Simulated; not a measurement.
# Cr2Sb2, PBE +U: a self-consistent calculation at fixed positions

Program: an electronic-structure code (development build), plane waves with its own PAW datasets. The cell is a known structure type with other elements put in, at an estimated volume. It was generated, and needn't be a real material.

## Input

Lengths are in Å, energies in eV and positions fractional. Keys for the starting density, mixing and convergence are left out.

```yaml
crystal:
  lattice:
    - [5.59895309, 2.79947654, 2.79947654]
    - [2.79947654, 5.59895309, 2.79947654]
    - [2.79947654, 2.79947654, 5.59895309]
  atoms:
    - { symbol: Cr, position: [0.0, 0.0, 0.0], spin: 3.0 }
    - { symbol: Cr, position: [0.5, 0.5, 0.5], spin: 3.0 }
    - { symbol: Sb, position: [0.25, 0.25, 0.25] }
    - { symbol: Sb, position: [0.75, 0.75, 0.75] }
kpoints:
  mp_grid: { grid: [5, 5, 5], shift: [0.5, 0.5, 0.5] }
magnetization:
  spin_polarized: true
scf:
  occupations: { method: fermi_dirac }
hamiltonian:
  pseudopotentials: { kind: paw }
  xc: pbe
  hubbard:
    projectors: all-electron-ortho-atomic
    sites: [{ species: Cr, l: d, u_eff: 2.04 }]
basis:
  ecutwfc: 420
```

## Result

- Free energy: -19721.1302 eV per cell, -4930.2826 eV per atom (its zero depends on the PAW datasets)
- Energy extrapolated to zero smearing: -19721.0947 eV per cell
- Valence electrons: 58
- k-points at the start of the run: 19
- Spin: collinear
- Total spin moment of the cell: about 6.8 μB

Electrons near each atom are the smooth valence density's integral over a sphere (radii in Å: Cr 1.40, Sb 1.40). The spheres may overlap, only waves up to 11 Å⁻¹ are summed, and the values aren't ionic charges. The spin moments are the program's own, from other spheres that don't overlap.

| Atom | Electrons | Spin moment, μB |
|---|---|---|
| Cr 1 | 13.09 | 3.53 |
| Cr 2 | 13.09 | 3.53 |
| Sb 3 | 13.23 | -0.25 |
| Sb 4 | 13.23 | -0.25 |

Long-wave Fourier components of the smooth valence density, as the integral over the cell of the density times exp(-iG·r), in electrons:

| h k l | d, Å | Re | Im |
|---|---|---|---|
| 1 0 1 | 3.233 | 0.79 | 0.00 |
| 1 1 0 | 3.233 | 0.79 | 0.00 |
| 0 1 1 | 3.233 | 0.79 | 0.00 |
| 2 2 2 | 3.233 | 0.79 | 0.00 |
| 2 1 1 | 2.800 | 34.6 | 0.00 |
| 1 1 2 | 2.800 | 34.6 | 0.00 |
| 1 2 1 | 2.800 | 34.6 | 0.00 |
| 1 0 -1 | 1.980 | 24.8 | 0.00 |
| 1 -1 0 | 1.980 | 24.8 | 0.00 |
| 0 1 -1 | 1.980 | 24.8 | 0.00 |
| 3 2 3 | 1.980 | 24.8 | 0.00 |
| 3 3 2 | 1.980 | 24.8 | 0.00 |
| 2 3 3 | 1.980 | 24.8 | 0.00 |
| 2 0 0 | 1.688 | 1.58 | 0.00 |

This state isn't known to be the ground state.
